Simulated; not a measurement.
# Co2B2Ho, PBE +U: a self-consistent calculation at fixed positions

Program: an electronic-structure code (development build), plane waves with its own PAW datasets. The cell matches entry 1510996 of the Crystallography Open Database, at 0.987 times its volume per atom.

## Input

Lengths are in Å, energies in eV and positions fractional. Keys for the starting density, mixing and convergence are left out.

```yaml
crystal:
  lattice:
    - [-1.76819576, 1.76819576, 4.60556323]
    - [1.76819576, -1.76819576, 4.60556323]
    - [1.76819576, 1.76819576, -4.60556323]
  atoms:
    - { symbol: Co, position: [0.75, 0.25, 0.5] }
    - { symbol: Co, position: [0.25, 0.75, 0.5] }
    - { symbol: B, position: [0.375, 0.375, 0.0] }
    - { symbol: B, position: [0.625, 0.625, 0.0] }
    - { symbol: Ho, position: [0.0, 0.0, 0.0] }
kpoints:
  mp_grid: { grid: [5, 5, 7], shift: [0.5, 0.5, 0.0] }
magnetization:
  spin_polarized: true
scf:
  occupations: { method: fermi_dirac }
hamiltonian:
  pseudopotentials: { kind: paw }
  xc: pbe
  hubbard:
    projectors: atomic
    sites:
      - { species: Co, l: d, u: 2.89, j: 0.55 }
      - { species: Ho, l: f, u: 5.34, j: 0.41 }
basis:
  ecutwfc: 420
```

## Result

- Free energy: -21882.7838 eV per cell, -4376.5568 eV per atom (its zero depends on the PAW datasets)
- Energy extrapolated to zero smearing: -21882.7442 eV per cell
- Valence electrons: 61
- k-points at the start of the run: 88 (the crystal's symmetry wasn't imposed)
- Spin: collinear
- Total spin moment of the cell: about 4.1 μB

Electrons near each atom are the smooth valence density's integral over a sphere (radii in Å: Co 1.39, B 1.15, Ho 1.40). The spheres may overlap, only waves up to 11 Å⁻¹ are summed, and the values aren't ionic charges. The spin moments are the program's own, from other spheres that don't overlap.

| Atom | Electrons | Spin moment, μB |
|---|---|---|
| Co 1 | 17.31 | -0.01 |
| Co 2 | 17.31 | -0.01 |
| B 3 | 2.85 | 0.00 |
| B 4 | 2.85 | 0.00 |
| Ho 5 | 18.85 | 4.02 |

Long-wave Fourier components of the smooth valence density, as its integral over the cell times exp(-iG·r), in electrons:

| h k l | d, Å | Re | Im |
|---|---|---|---|
| 1 1 -1 | 4.606 | -12.9 | 0.00 |
| 0 1 0 | 3.301 | 12.1 | 0.00 |
| 0 1 -1 | 3.301 | 12.1 | 0.00 |
| 1 0 0 | 3.301 | 12.1 | 0.00 |
| 1 0 -1 | 3.301 | 12.1 | 0.00 |
| 0 0 1 | 2.501 | -9.16 | 0.00 |
| 1 -1 0 | 2.501 | -9.17 | 0.00 |
| 1 2 -2 | 2.318 | 11.9 | 0.00 |
| 1 2 -1 | 2.318 | 11.9 | 0.00 |
| 2 1 -2 | 2.318 | 11.9 | 0.00 |
| 2 1 -1 | 2.318 | 11.9 | 0.00 |
| 2 2 -2 | 2.303 | 30.4 | 0.00 |
| 0 2 -1 | 2.198 | 30.9 | 0.00 |
| 1 1 0 | 2.198 | 30.9 | 0.00 |

This state isn't known to be the ground state. An open f shell has many self-consistent states, and a run often ends in a higher one.
